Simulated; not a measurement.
# NdBaFe2O5, PBE: a self-consistent calculation at fixed positions

Program: an electronic-structure code (development build), plane waves with its own PAW datasets. The cell matches entry 4113934 of the Crystallography Open Database, at 1.011 times its volume per atom.

## Input

Lengths are in Å, energies in eV and positions fractional. Keys for the starting density, mixing and convergence are left out.

```yaml
crystal:
  lattice:
    - [3.984481, 0.0, 0.0]
    - [0.0, 3.973028, 0.0]
    - [0.0, 0.0, 7.677453]
  atoms:
    - { symbol: Nd, position: [0.0, 0.0, 0.5] }
    - { symbol: Ba, position: [0.0, 0.0, 0.0] }
    - { symbol: Fe, position: [0.5, 0.5, 0.25897] }
    - { symbol: Fe, position: [0.5, 0.5, 0.74103] }
    - { symbol: O, position: [0.5, 0.5, 0.0] }
    - { symbol: O, position: [0.5, 0.0, 0.30515] }
    - { symbol: O, position: [0.5, 0.0, 0.69485] }
    - { symbol: O, position: [0.0, 0.5, 0.30424] }
    - { symbol: O, position: [0.0, 0.5, 0.69576] }
kpoints:
  mp_grid: { grid: [5, 5, 3], shift: [0.5, 0.5, 0.5] }
magnetization:
  spin_polarized: false
scf:
  occupations: { method: fermi_dirac }
  lower_state_search: "off"
hamiltonian:
  pseudopotentials: { kind: paw }
  xc: pbe
basis:
  ecutwfc: 420
```

## Result

- Free energy: -25082.6081 eV per cell, -2786.9565 eV per atom (its zero depends on the PAW datasets)
- Energy extrapolated to zero smearing: -25082.2101 eV per cell
- Valence electrons: 86
- k-points at the start of the run: 18
- Spin: not polarised

Electrons near each atom are the smooth valence density's integral over a sphere (radii in Å: Nd 1.40, Ba 1.40, Fe 1.40, O 0.95). The spheres may overlap, only waves up to 11 Å⁻¹ are summed, and the values aren't ionic charges.

| Atom | Electrons |
|---|---|
| Nd 1 | 11.48 |
| Ba 2 | 7.37 |
| Fe 3 | 15.97 |
| Fe 4 | 15.97 |
| O 5 | 5.62 |
| O 6 | 5.63 |
| O 7 | 5.63 |
| O 8 | 5.63 |
| O 9 | 5.63 |

Long-wave Fourier components of the smooth valence density, as the integral over the cell of the density times exp(-iG·r), in electrons:

| h k l | d, Å | Re | Im |
|---|---|---|---|
| 0 0 1 | 7.678 | -7.60 | 0.00 |
| 1 0 0 | 3.985 | -17.1 | 0.00 |
| 0 1 0 | 3.973 | -17.1 | 0.00 |
| 0 0 2 | 3.839 | -22.4 | 0.00 |
| 1 0 1 | 3.537 | -6.88 | 0.00 |
| 1 0 -1 | 3.537 | -6.88 | 0.00 |
| 0 1 1 | 3.529 | -6.98 | 0.00 |
| 0 1 -1 | 3.529 | -6.98 | 0.00 |
| 1 1 0 | 2.813 | 18.0 | 0.00 |
| 1 -1 0 | 2.813 | 18.0 | 0.00 |
| 1 0 2 | 2.764 | 26.0 | 0.00 |
| 1 0 -2 | 2.764 | 26.0 | 0.00 |
| 0 1 2 | 2.761 | 26.1 | 0.00 |
| 0 1 -2 | 2.761 | 26.1 | 0.00 |

This state isn't known to be the ground state. Spin polarisation was switched off, and a magnetic state may lie much lower.
